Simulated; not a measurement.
# Ru3Zr3Si3, r2SCAN: a self-consistent calculation at fixed positions

Program: an electronic-structure code (development build), plane waves with its own PAW datasets. The cell is a slab in vacuum. It was generated, and needn't be a real material.

## Input

Lengths are in Å, energies in eV and positions fractional. Keys for the starting density, mixing and convergence are left out.

```yaml
crystal:
  lattice:
    - [6.663676, 0.0, 0.0]
    - [-0.000105, -3.661037, 0.0]
    - [0.0, 0.0, 21.3734606]
  atoms:
    - { symbol: Ru, position: [0.562439, 0.000357, 0.53280585] }
    - { symbol: Ru, position: [0.182721, 0.00796, 0.60125694] }
    - { symbol: Ru, position: [0.06087, 0.002613, 0.39768946] }
    - { symbol: Zr, position: [0.73355, 0.482253, 0.44462676] }
    - { symbol: Zr, position: [0.857985, 0.500586, 0.60231054] }
    - { symbol: Zr, position: [0.225225, 0.496522, 0.48874144] }
    - { symbol: Si, position: [0.445046, 0.504375, 0.59840701] }
    - { symbol: Si, position: [0.434491, 0.00093, 0.41891906] }
    - { symbol: Si, position: [0.934191, 0.000925, 0.51042089] }
kpoints:
  mp_grid: { grid: [3, 5, 1], shift: [0.0, 0.5, 0.0] }
magnetization:
  spin_polarized: false
scf:
  occupations: { method: fermi_dirac }
  lower_state_search: "off"
hamiltonian:
  pseudopotentials: { kind: paw }
  xc: r2scan
efield:
  axis: 3
  dipole_correction: true
  amplitude: 0.197
basis:
  ecutwfc: 500
```

## Result

- Free energy: -32174.7918 eV per cell, -3574.9769 eV per atom (its zero depends on the PAW datasets)
- Energy extrapolated to zero smearing: -32174.6485 eV per cell
- Valence electrons: 96
- k-points at the start of the run: 8
- Spin: not polarised

Electrons near each atom are the smooth valence density's integral over a sphere (radii in Å: Ru 1.40, Zr 1.40, Si 1.40). The spheres may overlap, only waves up to 11 Å⁻¹ are summed, and the values aren't ionic charges.

| Atom | Electrons |
|---|---|
| Ru 1 | 15.36 |
| Ru 2 | 15.13 |
| Ru 3 | 15.00 |
| Zr 4 | 10.05 |
| Zr 5 | 9.95 |
| Zr 6 | 10.10 |
| Si 7 | 3.59 |
| Si 8 | 3.44 |
| Si 9 | 3.88 |

Long-wave Fourier components of the smooth valence density, as its integral over the cell times exp(-iG·r), in electrons:

| h k l | d, Å | Re | Im |
|---|---|---|---|
| 0 0 1 | 21.373 | -83.7 | 5.94 |
| 0 0 2 | 10.687 | 52.5 | -8.84 |
| 0 0 3 | 7.125 | -16.2 | 7.61 |
| 1 0 0 | 6.664 | 9.78 | -6.19 |
| 1 0 1 | 6.362 | -4.50 | 1.20 |
| 1 0 -1 | 6.362 | -7.43 | 7.55 |
| 1 0 2 | 5.654 | -5.96 | 5.71 |
| 1 0 -2 | 5.654 | -1.10 | -5.65 |
| 0 0 4 | 5.343 | -11.1 | -3.55 |
| 1 0 3 | 4.867 | 16.5 | -11.6 |
| 1 0 -3 | 4.867 | 11.3 | 2.59 |
| 0 0 5 | 4.275 | 22.1 | -0.81 |
| 1 0 4 | 4.169 | -22.1 | 14.0 |
| 1 0 -4 | 4.169 | -18.3 | -0.88 |

This state isn't known to be the ground state.
